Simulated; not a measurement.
# GeO10Li2Ta2, PBE: a self-consistent calculation at fixed positions

Program: an electronic-structure code (development build), plane waves with its own PAW datasets. The cell is a crystal's, with a point defect. It was generated, and needn't be a real material.

## Input

Lengths are in Å, energies in eV and positions fractional. Keys for the starting density, mixing and convergence are left out.

```yaml
crystal:
  lattice:
    - [3.737243, 3.986017, 0.013732]
    - [3.733089, -3.982139, -0.055674]
    - [3.681504, -0.053874, -6.439898]
  atoms:
    - { symbol: Ge, position: [0.629483, 0.35772, 0.248404] }
    - { symbol: O, position: [0.705648, 0.698379, 0.643347] }
    - { symbol: O, position: [0.296892, 0.300937, 0.85083] }
    - { symbol: O, position: [0.293689, 0.293062, 0.357162] }
    - { symbol: O, position: [0.694532, 0.712959, 0.134519] }
    - { symbol: O, position: [0.244085, 0.77134, 0.93635] }
    - { symbol: O, position: [0.234475, 0.768479, 0.567951] }
    - { symbol: O, position: [0.761486, 0.225193, 0.065271] }
    - { symbol: O, position: [0.770435, 0.243564, 0.428973] }
    - { symbol: O, position: [0.085972, 0.948947, 0.236891] }
    - { symbol: O, position: [0.928993, 0.055716, 0.751193] }
    - { symbol: Li, position: [0.299287, 0.706041, 0.249216] }
    - { symbol: Li, position: [0.705347, 0.295168, 0.751647] }
    - { symbol: Ta, position: [0.00908, 0.002875, 0.010955] }
    - { symbol: Ta, position: [0.003164, 0.995218, 0.498418] }
kpoints:
  mp_grid: { grid: [4, 4, 3], shift: [0.5, 0.0, 0.5] }
magnetization:
  spin_polarized: false
scf:
  occupations: { method: methfessel_paxton, width: 0.091 }
  lower_state_search: "off"
hamiltonian:
  pseudopotentials: { kind: paw }
  xc: pbe
total_charge: 1
basis:
  ecutwfc: 420
```

## Result

- Free energy: -30245.9142 eV per cell, -2016.3943 eV per atom (its zero depends on the PAW datasets)
- Energy extrapolated to zero smearing: -30245.9156 eV per cell
- Valence electrons: 105
- k-points at the start of the run: 24
- Spin: not polarised

Electrons near each atom are the smooth valence density's integral over a sphere (radii in Å: Ge 1.40, O 0.95, Li 1.40, Ta 1.40). The spheres may overlap, only waves up to 11 Å⁻¹ are summed, and the values aren't ionic charges.

| Atom | Electrons |
|---|---|
| Ge 1 | 15.24 |
| O 2 | 5.42 |
| O 3 | 5.43 |
| O 4 | 5.86 |
| O 5 | 5.75 |
| O 6 | 5.39 |
| O 7 | 5.44 |
| O 8 | 5.82 |
| O 9 | 5.79 |
| O 10 | 5.90 |
| O 11 | 5.71 |
| Li 12 | 3.37 |
| Li 13 | 3.23 |
| Ta 14 | 12.48 |
| Ta 15 | 12.34 |

Long-wave Fourier components of the smooth valence density, as its integral over the cell times exp(-iG·r), in electrons:

| h k l | d, Å | Re | Im |
|---|---|---|---|
| 0 0 1 | 6.418 | 0.86 | -13.0 |
| 1 0 0 | 5.044 | 14.8 | 7.29 |
| 0 1 1 | 5.032 | -8.75 | 6.13 |
| 0 1 0 | 4.997 | 17.1 | -9.17 |
| 1 0 1 | 4.993 | 6.94 | 7.45 |
| 1 -1 0 | 3.984 | 18.9 | -11.0 |
| 1 1 1 | 3.735 | -0.10 | -11.5 |
| 1 -1 -1 | 3.411 | 13.1 | -0.61 |
| 1 0 -1 | 3.389 | -7.05 | -6.47 |
| 0 1 2 | 3.381 | 33.7 | 6.97 |
| 1 -1 1 | 3.359 | -12.7 | 2.08 |
| 0 1 -1 | 3.349 | 9.64 | -4.88 |
| 1 0 2 | 3.344 | 32.9 | -7.72 |
| 1 1 0 | 3.232 | 39.9 | -0.98 |

This state isn't known to be the ground state.
